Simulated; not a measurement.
# V2O2, PBE +U: a self-consistent calculation at fixed positions

Program: an electronic-structure code (development build), plane waves with its own PAW datasets. The cell is a known structure type with other elements put in, at an estimated volume. It was generated, and needn't be a real material.

## Input

Lengths are in Å, energies in eV and positions fractional. Keys for the starting density, mixing and convergence are left out.

```yaml
crystal:
  lattice:
    - [4.4383265, 2.21916325, 2.21916325]
    - [2.21916325, 4.4383265, 2.21916325]
    - [2.21916325, 2.21916325, 4.4383265]
  atoms:
    - { symbol: V, position: [0.0, 0.0, 0.0], spin: 3.0 }
    - { symbol: V, position: [0.5, 0.5, 0.5], spin: -3.0 }
    - { symbol: O, position: [0.25, 0.25, 0.25] }
    - { symbol: O, position: [0.75, 0.75, 0.75] }
kpoints:
  mp_grid: { grid: [7, 7, 7], shift: [0.5, 0.5, 0.5] }
magnetization:
  spin_polarized: true
scf:
  occupations: { method: gaussian, width: 0.0219 }
hamiltonian:
  pseudopotentials: { kind: paw }
  xc: pbe
  hubbard:
    projectors: all-electron-ortho-atomic
    sites: [{ species: V, l: d, u_eff: 2.1 }]
basis:
  ecutwfc: 420
```

## Result

- Free energy: -6959.1732 eV per cell, -1739.7933 eV per atom (its zero depends on the PAW datasets)
- Energy extrapolated to zero smearing: -6959.1732 eV per cell
- Valence electrons: 38
- k-points at the start of the run: 44
- Spin: collinear
- Total spin moment of the cell: about 0.0 μB

Electrons near each atom are the smooth valence density's integral over a sphere (radii in Å: V 1.40, O 0.95). The spheres may overlap, only waves up to 11 Å⁻¹ are summed, and the values aren't ionic charges. The spin moments are the program's own, from other spheres that don't overlap.

| Atom | Electrons | Spin moment, μB |
|---|---|---|
| V 1 | 12.14 | 2.27 |
| V 2 | 12.14 | -2.27 |
| O 3 | 5.71 | 0.00 |
| O 4 | 5.71 | 0.00 |

Long-wave Fourier components of the smooth valence density, as its integral over the cell times exp(-iG·r), in electrons:

| h k l | d, Å | Re | Im |
|---|---|---|---|
| 0 1 1 | 2.562 | 6.91 | 0.00 |
| 1 0 1 | 2.562 | 6.91 | 0.00 |
| 1 1 0 | 2.562 | 6.91 | 0.00 |
| 2 2 2 | 2.562 | 6.93 | 0.00 |
| 1 2 1 | 2.219 | 19.9 | 0.00 |
| 1 1 2 | 2.219 | 19.9 | 0.00 |
| 2 1 1 | 2.219 | 19.9 | 0.00 |
| 0 1 -1 | 1.569 | 12.2 | 0.00 |
| 1 -1 0 | 1.569 | 12.2 | 0.00 |
| 2 3 3 | 1.569 | 12.2 | 0.00 |
| 1 0 -1 | 1.569 | 12.2 | 0.00 |
| 3 2 3 | 1.569 | 12.2 | 0.00 |
| 3 3 2 | 1.569 | 12.2 | 0.00 |
| 0 2 0 | 1.338 | 3.29 | 0.00 |

This state isn't known to be the ground state.
